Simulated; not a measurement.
# NdS2Rb, PBE +U: a self-consistent calculation at fixed positions

Program: an electronic-structure code (development build), plane waves with its own PAW datasets. The cell is a slab in vacuum. It was generated, and needn't be a real material.

## Input

Lengths are in Å, energies in eV and positions fractional. Keys for the starting density, mixing and convergence are left out.

```yaml
crystal:
  lattice:
    - [9.274505, 0.0, 0.0]
    - [0.138188, -4.251169, 0.0]
    - [0.0, 0.0, 17.4091682]
  atoms:
    - { symbol: Nd, position: [0.397358, 0.233036, 0.49359932] }
    - { symbol: S, position: [0.601521, 0.772717, 0.48824849] }
    - { symbol: S, position: [0.179386, 0.751422, 0.51175152] }
    - { symbol: Rb, position: [0.895755, 0.27168, 0.49877252] }
kpoints:
  mp_grid: { grid: [2, 4, 1], shift: [0.5, 0.0, 0.0] }
magnetization:
  spin_polarized: true
scf:
  occupations: { method: fermi_dirac }
hamiltonian:
  pseudopotentials: { kind: paw }
  xc: pbe
  hubbard:
    projectors: all-electron-ortho-atomic
    sites: [{ species: Nd, l: f, u_eff: 5.09 }]
efield:
  axis: 3
  dipole_correction: true
  amplitude: -0.18
basis:
  ecutwfc: 420
```

## Result

- Free energy: -12406.8862 eV per cell, -3101.7216 eV per atom (its zero depends on the PAW datasets)
- Energy extrapolated to zero smearing: -12406.8858 eV per cell
- Valence electrons: 35
- k-points at the start of the run: 4
- Spin: collinear
- Total spin moment of the cell: about 3.0 μB

Electrons near each atom are the smooth valence density's integral over a sphere (radii in Å: Nd 1.40, S 1.32, Rb 1.40). The spheres may overlap, only waves up to 11 Å⁻¹ are summed, and the values aren't ionic charges. The spin moments are the program's own, from other spheres that don't overlap.

| Atom | Electrons | Spin moment, μB |
|---|---|---|
| Nd 1 | 11.33 | 3.01 |
| S 2 | 5.27 | -0.04 |
| S 3 | 5.22 | -0.05 |
| Rb 4 | 7.44 | 0.00 |

Eigenvalues of the Hubbard occupation matrices (spin up; spin down):

- Nd 1 4f: 0.00 0.01 0.03 0.07 1.00 1.00 1.00; 0.00 0.00 0.00 0.00 0.01 0.01 0.02

Long-wave Fourier components of the smooth valence density, as its integral over the cell times exp(-iG·r), in electrons:

| h k l | d, Å | Re | Im |
|---|---|---|---|
| 0 0 1 | 17.409 | -34.1 | -0.55 |
| 1 0 0 | 9.270 | -5.71 | -4.40 |
| 0 0 2 | 8.705 | 31.5 | 1.05 |
| 1 0 1 | 8.182 | 5.99 | 5.15 |
| 1 0 -1 | 8.182 | 5.14 | 3.42 |
| 1 0 2 | 6.345 | -5.92 | -5.55 |
| 1 0 -2 | 6.345 | -4.41 | -2.35 |
| 0 0 3 | 5.803 | -27.8 | -1.44 |
| 1 0 3 | 4.919 | 5.50 | 5.59 |
| 1 0 -3 | 4.919 | 3.64 | 1.37 |
| 2 0 0 | 4.635 | 2.62 | 7.01 |
| 2 0 1 | 4.479 | -2.26 | -7.42 |
| 2 0 -1 | 4.479 | -2.92 | -6.55 |
| 0 0 4 | 4.352 | 23.5 | 1.69 |

This state isn't known to be the ground state. An open f shell has many self-consistent states, and a run often ends in a higher one.
